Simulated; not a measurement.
# NaLi5B4, PBE: a self-consistent calculation at fixed positions

Program: an electronic-structure code (development build), plane waves with its own PAW datasets. The cell is a known structure type with other elements put in, then strained and with its atoms displaced. It was generated, and needn't be a real material.

## Input

Lengths are in Å, energies in eV and positions fractional. Keys for the starting density, mixing and convergence are left out.

```yaml
crystal:
  lattice:
    - [4.015274, -0.036754, -0.028475]
    - [-2.039468, 3.438498, 0.031017]
    - [-2.08217, 1.201911, 8.958814]
  atoms:
    - { symbol: Na, position: [0.522875, 0.483564, 0.503186] }
    - { symbol: Li, position: [0.612605, 0.414432, 0.774955] }
    - { symbol: Li, position: [0.947527, 0.078503, 0.82238] }
    - { symbol: B, position: [0.782788, 0.242472, 0.313297] }
    - { symbol: B, position: [0.673097, 0.319173, 0.035211] }
    - { symbol: Li, position: [0.858352, 0.122026, 0.571501] }
    - { symbol: B, position: [0.226427, 0.762782, 0.666087] }
    - { symbol: Li, position: [0.076073, 0.93594, 0.181632] }
    - { symbol: B, position: [0.329267, 0.694095, 0.949808] }
    - { symbol: Li, position: [0.151336, 0.876085, 0.407378] }
kpoints:
  mp_grid: { grid: [5, 5, 2], shift: [0.5, 0.0, 0.0] }
magnetization:
  spin_polarized: false
scf:
  occupations: { method: fermi_dirac }
  lower_state_search: "off"
hamiltonian:
  pseudopotentials: { kind: paw }
  xc: pbe
basis:
  ecutwfc: 420
```

## Result

- Free energy: -3124.7962 eV per cell, -312.4796 eV per atom (its zero depends on the PAW datasets)
- Energy extrapolated to zero smearing: -3124.7251 eV per cell
- Valence electrons: 36
- k-points at the start of the run: 26
- Spin: not polarised

Electrons near each atom are the smooth valence density's integral over a sphere (radii in Å: Na 1.40, Li 1.40, B 1.15). The spheres may overlap, only waves up to 11 Å⁻¹ are summed, and the values aren't ionic charges.

| Atom | Electrons |
|---|---|
| Na 1 | 8.62 |
| Li 2 | 2.99 |
| Li 3 | 2.83 |
| B 4 | 2.28 |
| B 5 | 2.16 |
| Li 6 | 3.14 |
| B 7 | 2.39 |
| Li 8 | 2.67 |
| B 9 | 2.15 |
| Li 10 | 3.08 |

Long-wave Fourier components of the smooth valence density, as its integral over the cell times exp(-iG·r), in electrons:

| h k l | d, Å | Re | Im |
|---|---|---|---|
| 0 0 1 | 8.938 | -7.77 | 2.67 |
| 0 0 2 | 4.469 | 5.86 | 0.72 |
| 1 -1 -1 | 3.469 | -2.96 | 0.32 |
| 1 0 0 | 3.404 | -3.26 | 1.92 |
| 0 1 0 | 3.388 | -3.23 | -1.81 |
| 1 -1 0 | 3.364 | 4.37 | -3.63 |
| 1 0 -1 | 3.333 | 5.22 | 1.05 |
| 0 1 1 | 3.321 | 4.79 | -1.63 |
| 1 -1 -2 | 3.118 | 4.38 | 0.40 |
| 1 0 1 | 3.048 | 3.37 | -2.31 |
| 0 1 -1 | 3.034 | 3.71 | 2.26 |
| 0 0 3 | 2.979 | -6.86 | -0.36 |
| 1 -1 1 | 2.903 | -7.59 | 1.93 |
| 1 0 -2 | 2.902 | -7.43 | 0.23 |

This state isn't known to be the ground state.
